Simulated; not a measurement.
# Br6Ir2, r2SCAN: a self-consistent calculation at fixed positions

Program: an electronic-structure code (development build), plane waves with its own PAW datasets. The cell is strained, with displaced atoms. It was generated, and needn't be a real material.

## Input

Lengths are in Å, energies in eV and positions fractional. Keys for the starting density, mixing and convergence are left out.

```yaml
crystal:
  lattice:
    - [6.332953, -0.010195, 0.030571]
    - [3.17536, -5.566676, 0.04697]
    - [2.014181, 0.03137, -6.022041]
  atoms:
    - { symbol: Br, position: [0.423803, 0.647584, 0.241001] }
    - { symbol: Br, position: [0.931476, 0.649678, 0.780244] }
    - { symbol: Br, position: [0.586068, 0.339466, 0.773609] }
    - { symbol: Br, position: [0.067944, 0.365443, 0.225915] }
    - { symbol: Ir, position: [0.160129, 0.685861, 0.995206] }
    - { symbol: Ir, position: [0.838964, 0.309527, 0.004938] }
    - { symbol: Br, position: [0.239918, 0.009201, 0.779715] }
    - { symbol: Br, position: [0.751125, 0.999787, 0.236181] }
kpoints:
  mp_grid: { grid: [4, 3, 3], shift: [0.5, 0.0, 0.5] }
magnetization:
  spin_polarized: false
scf:
  occupations: { method: cold, width: 0.0124 }
  lower_state_search: "off"
hamiltonian:
  pseudopotentials: { kind: paw }
  xc: r2scan
basis:
  ecutwfc: 500
```

## Result

- Free energy: -40657.3865 eV per cell, -5082.1733 eV per atom (its zero depends on the PAW datasets)
- Energy extrapolated to zero smearing: -40657.3865 eV per cell
- Valence electrons: 76
- k-points at the start of the run: 18
- Spin: not polarised

Electrons near each atom are the smooth valence density's integral over a sphere (radii in Å: Br 1.40, Ir 1.40). The spheres may overlap, only waves up to 11 Å⁻¹ are summed, and the values aren't ionic charges.

| Atom | Electrons |
|---|---|
| Br 1 | 6.13 |
| Br 2 | 6.19 |
| Br 3 | 6.17 |
| Br 4 | 6.16 |
| Ir 5 | 15.97 |
| Ir 6 | 16.01 |
| Br 7 | 6.21 |
| Br 8 | 6.15 |

Long-wave Fourier components of the smooth valence density, as the integral over the cell of the density times exp(-iG·r), in electrons:

| h k l | d, Å | Re | Im |
|---|---|---|---|
| 0 0 1 | 6.031 | 33.8 | -0.20 |
| 0 1 0 | 5.561 | -12.9 | -0.38 |
| 1 1 0 | 5.306 | 16.4 | 0.79 |
| 1 0 0 | 5.277 | 15.6 | 0.34 |
| 1 0 1 | 4.671 | 16.4 | 0.32 |
| 1 1 1 | 4.657 | 15.2 | 0.27 |
| 0 1 -1 | 4.112 | -9.57 | -0.93 |
| 0 1 1 | 4.066 | -9.52 | 0.22 |
| 1 1 -1 | 3.538 | 12.5 | 0.03 |
| 1 0 -1 | 3.514 | 11.2 | -0.40 |
| 1 2 0 | 3.166 | -20.0 | -0.82 |
| 1 -1 0 | 3.147 | -21.0 | 0.14 |
| 2 1 1 | 3.107 | 17.9 | 0.55 |
| 0 0 2 | 3.016 | 3.66 | 1.24 |

This state isn't known to be the ground state.
